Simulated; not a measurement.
# Ge2, a composed functional: a self-consistent calculation at fixed positions

Program: an electronic-structure code (development build), plane waves with its own PAW datasets. The system is an isolated atom, molecule or cluster in a periodic box.

## Input

Lengths are in Å, energies in eV and positions fractional. Keys for the starting density, mixing and convergence are left out.

```yaml
crystal:
  lattice:
    - [11.636391, 0.0, 0.0]
    - [0.0, 12.663034, 0.0]
    - [0.0, 0.0, 12.070253]
  atoms:
    - { symbol: Ge, position: [0.565855, 0.554042, 0.064579] }
    - { symbol: Ge, position: [0.755149, 0.388534, 0.009848] }
kpoints:
  mp_grid: { grid: [1, 1, 1], shift: [0.0, 0.0, 0.0] }
magnetization:
  spin_polarized: false
scf:
  occupations: { method: fermi_dirac }
  lower_state_search: "off"
hamiltonian:
  pseudopotentials: { kind: paw }
  xc:
    exchange: { pbe: { weight: 1.0, kappa: 1.266, mu: 0.237 } }
    correlation: lyp
basis:
  ecutwfc: 420
```

## Result

- Free energy: -8612.2152 eV per cell, -4306.1076 eV per atom (its zero depends on the PAW datasets)
- Energy extrapolated to zero smearing: -8612.0664 eV per cell
- Valence electrons: 28
- k-points at the start of the run: 1
- Spin: not polarised

Electrons near each atom are the smooth valence density's integral over a sphere (radii in Å: Ge 1.40). The spheres may overlap, only waves up to 11 Å⁻¹ are summed, and the values aren't ionic charges.

| Atom | Electrons |
|---|---|
| Ge 1 | 12.32 |
| Ge 2 | 12.32 |

Long-wave Fourier components of the smooth valence density, as its integral over the cell times exp(-iG·r), in electrons:

| h k l | d, Å | Re | Im |
|---|---|---|---|
| 0 1 0 | 12.663 | -23.2 | -4.23 |
| 0 0 1 | 12.070 | 26.0 | -6.19 |
| 1 0 0 | 11.636 | -11.9 | 18.9 |
| 0 1 1 | 8.737 | -20.3 | 1.08 |
| 0 1 -1 | 8.737 | -22.7 | -9.98 |
| 1 1 0 | 8.568 | 17.8 | -19.3 |
| 1 -1 0 | 8.568 | 4.32 | -10.8 |
| 1 0 1 | 8.377 | -7.72 | 22.6 |
| 1 0 -1 | 8.377 | -13.5 | 13.2 |
| 1 1 1 | 6.987 | 12.4 | -22.2 |
| 1 1 -1 | 6.987 | 20.6 | -13.9 |
| 1 -1 1 | 6.987 | 2.21 | -14.8 |
| 1 -1 -1 | 6.987 | 4.16 | -5.88 |
| 0 2 0 | 6.332 | 11.9 | 4.49 |

This state isn't known to be the ground state.
